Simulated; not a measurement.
# V2Nd2F8, r2SCAN: a self-consistent calculation at fixed positions

Program: an electronic-structure code (development build), plane waves with its own PAW datasets. The cell is a known structure type with other elements put in, then strained and with its atoms displaced. It was generated, and needn't be a real material.

## Input

Lengths are in Å, energies in eV and positions fractional. Keys for the starting density, mixing and convergence are left out.

```yaml
crystal:
  lattice:
    - [0.476851, 5.375029, 0.049159]
    - [5.546694, 0.06774, -0.012675]
    - [2.547992, -2.708726, -5.9232]
  atoms:
    - { symbol: V, position: [0.844128, 0.405795, 0.704245] }
    - { symbol: V, position: [0.15014, 0.60362, 0.295885] }
    - { symbol: Nd, position: [0.372861, 0.878431, 0.756006] }
    - { symbol: Nd, position: [0.635967, 0.110229, 0.243508] }
    - { symbol: F, position: [0.195012, 0.148945, 0.909759] }
    - { symbol: F, position: [0.706126, 0.452892, 0.907244] }
    - { symbol: F, position: [0.790936, 0.842468, 0.078487] }
    - { symbol: F, position: [0.277562, 0.561456, 0.082638] }
    - { symbol: F, position: [0.991607, 0.708232, 0.557224] }
    - { symbol: F, position: [0.58163, 0.22641, 0.561202] }
    - { symbol: F, position: [0.02108, 0.299851, 0.432424] }
    - { symbol: F, position: [0.405325, 0.791339, 0.420519] }
kpoints:
  mp_grid: { grid: [4, 4, 3], shift: [0.5, 0.0, 0.0] }
magnetization:
  spin_polarized: false
scf:
  occupations: { method: fermi_dirac }
  lower_state_search: standard
hamiltonian:
  pseudopotentials: { kind: paw }
  xc: r2scan
basis:
  ecutwfc: 500
```

## Result

- Free energy: -27008.8846 eV per cell, -2250.7404 eV per atom (its zero depends on the PAW datasets)
- Energy extrapolated to zero smearing: -27008.3817 eV per cell
- Valence electrons: 110
- k-points at the start of the run: 24
- Spin: not polarised

Electrons near each atom are the smooth valence density's integral over a sphere (radii in Å: V 1.40, Nd 1.40, F 0.96). The spheres may overlap, only waves up to 11 Å⁻¹ are summed, and the values aren't ionic charges.

| Atom | Electrons |
|---|---|
| V 1 | 12.56 |
| V 2 | 12.66 |
| Nd 3 | 11.53 |
| Nd 4 | 11.52 |
| F 5 | 6.78 |
| F 6 | 6.78 |
| F 7 | 6.78 |
| F 8 | 6.76 |
| F 9 | 6.77 |
| F 10 | 6.76 |
| F 11 | 6.77 |
| F 12 | 6.77 |

Long-wave Fourier components of the smooth valence density, as its integral over the cell times exp(-iG·r), in electrons:

| h k l | d, Å | Re | Im |
|---|---|---|---|
| 0 0 1 | 5.891 | -7.03 | -0.30 |
| 0 1 1 | 5.010 | 9.31 | -0.12 |
| 0 1 0 | 4.986 | -8.13 | 1.78 |
| 1 0 -1 | 4.920 | 0.64 | 1.36 |
| 1 0 0 | 4.851 | 1.44 | -0.32 |
| 1 1 0 | 4.057 | -1.34 | -0.27 |
| 1 -1 -1 | 3.668 | -1.25 | -0.27 |
| 1 1 -1 | 3.357 | -34.0 | -1.12 |
| 1 1 1 | 3.327 | 32.7 | -0.22 |
| 0 1 2 | 3.209 | 2.93 | 0.26 |
| 1 0 -2 | 3.199 | -9.90 | -0.47 |
| 0 1 -1 | 3.191 | -5.56 | 1.71 |
| 1 0 1 | 3.142 | -10.6 | 0.12 |
| 1 -1 -2 | 3.138 | 29.9 | -1.12 |

This state isn't known to be the ground state.
